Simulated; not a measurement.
# I2Ba2H2, a composed functional: a self-consistent calculation at fixed positions

Program: an electronic-structure code (development build), plane waves with its own PAW datasets. The cell is a known structure type with other elements put in, then strained and with its atoms displaced. It was generated, and needn't be a real material.

## Input

Lengths are in Å, energies in eV and positions fractional. Keys for the starting density, mixing and convergence are left out.

```yaml
crystal:
  lattice:
    - [4.726997, -0.008078, 0.00603]
    - [-0.008078, 4.803212, -0.003177]
    - [0.009833, -0.005181, 7.757182]
  atoms:
    - { symbol: I, position: [0.223875, 0.252259, 0.686566] }
    - { symbol: I, position: [0.764502, 0.794495, 0.328711] }
    - { symbol: Ba, position: [0.235886, 0.26843, 0.208246] }
    - { symbol: Ba, position: [0.794903, 0.726478, 0.805606] }
    - { symbol: H, position: [0.752506, 0.308841, 0.989109] }
    - { symbol: H, position: [0.229316, 0.786553, 0.990339] }
kpoints:
  mp_grid: { grid: [4, 4, 3], shift: [0.5, 0.0, 0.5] }
magnetization:
  spin_polarized: false
scf:
  occupations: { method: gaussian, width: 0.0115 }
  lower_state_search: "off"
hamiltonian:
  pseudopotentials: { kind: paw }
  xc: { exchange: r2scan, correlation: pbesol }
basis:
  ecutwfc: 500
```

## Result

- Free energy: -27065.5134 eV per cell, -4510.9189 eV per atom (its zero depends on the PAW datasets)
- Energy extrapolated to zero smearing: -27065.5134 eV per cell
- Valence electrons: 56
- k-points at the start of the run: 24
- Spin: not polarised

Electrons near each atom are the smooth valence density's integral over a sphere (radii in Å: I 1.40, Ba 1.40, H 0.66). The spheres may overlap, only waves up to 11 Å⁻¹ are summed, and the values aren't ionic charges.

| Atom | Electrons |
|---|---|
| I 1 | 15.20 |
| I 2 | 15.19 |
| Ba 3 | 7.31 |
| Ba 4 | 7.36 |
| H 5 | 0.63 |
| H 6 | 0.63 |

Long-wave Fourier components of the smooth valence density, as its integral over the cell times exp(-iG·r), in electrons:

| h k l | d, Å | Re | Im |
|---|---|---|---|
| 0 0 1 | 7.757 | -6.41 | 0.61 |
| 0 1 0 | 4.803 | 1.82 | -0.49 |
| 1 0 0 | 4.727 | 5.86 | -0.06 |
| 0 1 -1 | 4.086 | -14.5 | 3.02 |
| 0 1 1 | 4.081 | 10.2 | -3.77 |
| 1 0 1 | 4.041 | 12.1 | 1.08 |
| 1 0 -1 | 4.032 | -13.3 | -2.55 |
| 0 0 2 | 3.879 | -21.4 | 2.40 |
| 1 -1 0 | 3.375 | 28.0 | 2.57 |
| 1 1 0 | 3.363 | -27.8 | 2.60 |
| 1 -1 1 | 3.098 | -6.31 | -2.56 |
| 1 -1 -1 | 3.091 | -10.6 | -2.61 |
| 1 1 1 | 3.087 | 12.5 | -2.16 |
| 1 1 -1 | 3.085 | 3.73 | -0.67 |

This state isn't known to be the ground state.
